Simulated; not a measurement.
# K2Se2Na2, a composed functional: a self-consistent calculation at fixed positions

Program: an electronic-structure code (development build), plane waves with its own PAW datasets. The cell is a known structure type with other elements put in, at an estimated volume. It was generated, and needn't be a real material. It carries a charge of -1 e.

## Input

Lengths are in Å, energies in eV and positions fractional. Keys for the starting density, mixing and convergence are left out.

```yaml
crystal:
  lattice:
    - [4.797643, 0.0, 0.0]
    - [0.0, 4.797643, 0.0]
    - [0.0, 0.0, 7.775258]
  atoms:
    - { symbol: K, position: [0.25, 0.25, 0.65] }
    - { symbol: K, position: [0.75, 0.75, 0.35] }
    - { symbol: Se, position: [0.25, 0.25, 0.21] }
    - { symbol: Se, position: [0.75, 0.75, 0.79] }
    - { symbol: Na, position: [0.75, 0.25, 0.0] }
    - { symbol: Na, position: [0.25, 0.75, 0.0] }
kpoints:
  mp_grid: { grid: [4, 4, 3], shift: [0.0, 0.0, 0.0] }
magnetization:
  spin_polarized: false
scf:
  occupations: { method: fermi_dirac }
  lower_state_search: "off"
hamiltonian:
  pseudopotentials: { kind: paw }
  xc:
    exchange: { pbe: { weight: 1.0, kappa: 0.843, mu: 0.1119 } }
    correlation: lyp
total_charge: -1
basis:
  ecutwfc: 420
```

## Result

- Free energy: -16791.5463 eV per cell, -2798.5911 eV per atom (its zero depends on the PAW datasets)
- Energy extrapolated to zero smearing: -16791.5112 eV per cell
- Valence electrons: 69
- k-points at the start of the run: 12
- Spin: not polarised

Electrons near each atom are the smooth valence density's integral over a sphere (radii in Å: K 1.40, Se 1.40, Na 1.40). The spheres may overlap, only waves up to 11 Å⁻¹ are summed, and the values aren't ionic charges.

| Atom | Electrons |
|---|---|
| K 1 | 7.85 |
| K 2 | 7.85 |
| Se 3 | 15.05 |
| Se 4 | 15.05 |
| Na 5 | 8.39 |
| Na 6 | 8.39 |

Long-wave Fourier components of the smooth valence density, as the integral over the cell of the density times exp(-iG·r), in electrons:

| h k l | d, Å | Re | Im |
|---|---|---|---|
| 0 0 1 | 7.775 | 15.0 | 0.00 |
| 0 1 1 | 4.083 | -15.0 | 0.00 |
| 0 1 -1 | 4.083 | 15.0 | 0.00 |
| 1 0 1 | 4.083 | -15.0 | 0.00 |
| 1 0 -1 | 4.083 | 15.0 | 0.00 |
| 0 0 2 | 3.888 | -11.4 | 0.00 |
| 1 1 0 | 3.392 | -20.8 | 0.00 |
| 1 -1 0 | 3.392 | 20.8 | 0.00 |
| 1 1 1 | 3.109 | 14.0 | 0.00 |
| 1 1 -1 | 3.109 | 14.0 | 0.00 |
| 1 -1 1 | 3.109 | -14.0 | 0.00 |
| 1 -1 -1 | 3.109 | -14.0 | 0.00 |
| 0 1 2 | 3.021 | -20.2 | 0.00 |
| 0 1 -2 | 3.021 | 20.2 | 0.00 |

This state isn't known to be the ground state.
